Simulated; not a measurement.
# S2Ni2Si7, r2SCAN: a self-consistent calculation at fixed positions

Program: an electronic-structure code (development build), plane waves with its own PAW datasets. The cell is a known structure type with other elements put in, then strained and with its atoms displaced. It was generated, and needn't be a real material.

## Input

Lengths are in Å, energies in eV and positions fractional. Keys for the starting density, mixing and convergence are left out.

```yaml
crystal:
  lattice:
    - [-1.7251, 6.60198, 3.996647]
    - [3.352192, -0.019085, -0.009191]
    - [1.64967, 6.663254, -4.125936]
  atoms:
    - { symbol: S, position: [0.334894, 0.319703, 0.651017] }
    - { symbol: Ni, position: [0.299655, 0.046402, 0.161455] }
    - { symbol: Ni, position: [0.801335, 0.048725, 0.711082] }
    - { symbol: S, position: [0.747015, 0.274179, 0.26621] }
    - { symbol: Si, position: [0.096308, 0.633009, 0.577606] }
    - { symbol: Si, position: [0.338636, 0.662557, 0.923971] }
    - { symbol: Si, position: [0.035509, 0.028156, 0.996644] }
    - { symbol: Si, position: [0.714069, 0.561874, 0.54847] }
    - { symbol: Si, position: [0.465748, 0.63347, 0.305395] }
    - { symbol: Si, position: [0.687003, 0.327678, 0.916381] }
    - { symbol: Si, position: [0.058016, 0.425332, 0.334848] }
kpoints:
  mp_grid: { grid: [3, 6, 3], shift: [0.5, 0.5, 0.5] }
magnetization:
  spin_polarized: false
scf:
  occupations: { method: fermi_dirac }
  lower_state_search: "off"
hamiltonian:
  pseudopotentials: { kind: paw }
  xc: r2scan
basis:
  ecutwfc: 500
```

## Result

- Free energy: -17970.1406 eV per cell, -1633.6491 eV per atom (its zero depends on the PAW datasets)
- Energy extrapolated to zero smearing: -17970.0426 eV per cell
- Valence electrons: 76
- k-points at the start of the run: 27
- Spin: not polarised

Electrons near each atom are the smooth valence density's integral over a sphere (radii in Å: S 1.32, Ni 1.38, Si 1.40). The spheres may overlap, only waves up to 11 Å⁻¹ are summed, and the values aren't ionic charges.

| Atom | Electrons |
|---|---|
| S 1 | 5.33 |
| Ni 2 | 17.88 |
| Ni 3 | 18.17 |
| S 4 | 5.26 |
| Si 5 | 3.22 |
| Si 6 | 3.14 |
| Si 7 | 2.89 |
| Si 8 | 3.17 |
| Si 9 | 3.03 |
| Si 10 | 3.38 |
| Si 11 | 3.42 |

Long-wave Fourier components of the smooth valence density, as its integral over the cell times exp(-iG·r), in electrons:

| h k l | d, Å | Re | Im |
|---|---|---|---|
| 0 0 1 | 6.982 | 1.58 | 1.00 |
| 1 0 0 | 6.860 | -0.59 | -0.31 |
| 1 0 1 | 6.631 | -26.5 | -3.76 |
| 1 0 -1 | 4.056 | 17.8 | -17.6 |
| 1 0 2 | 3.914 | -8.75 | -6.15 |
| 2 0 1 | 3.850 | -6.08 | -0.18 |
| 0 0 2 | 3.491 | -20.2 | -19.6 |
| 2 0 0 | 3.430 | -26.9 | 17.1 |
| 2 0 2 | 3.316 | 30.0 | 3.72 |
| 1 -1 0 | 3.259 | -1.07 | 0.06 |
| 0 1 1 | 3.241 | 7.30 | 0.71 |
| 1 -1 -1 | 3.104 | 22.7 | -14.6 |
| 0 1 0 | 3.092 | 21.4 | -11.9 |
| 1 -1 1 | 2.822 | -23.6 | -5.68 |

This state isn't known to be the ground state.
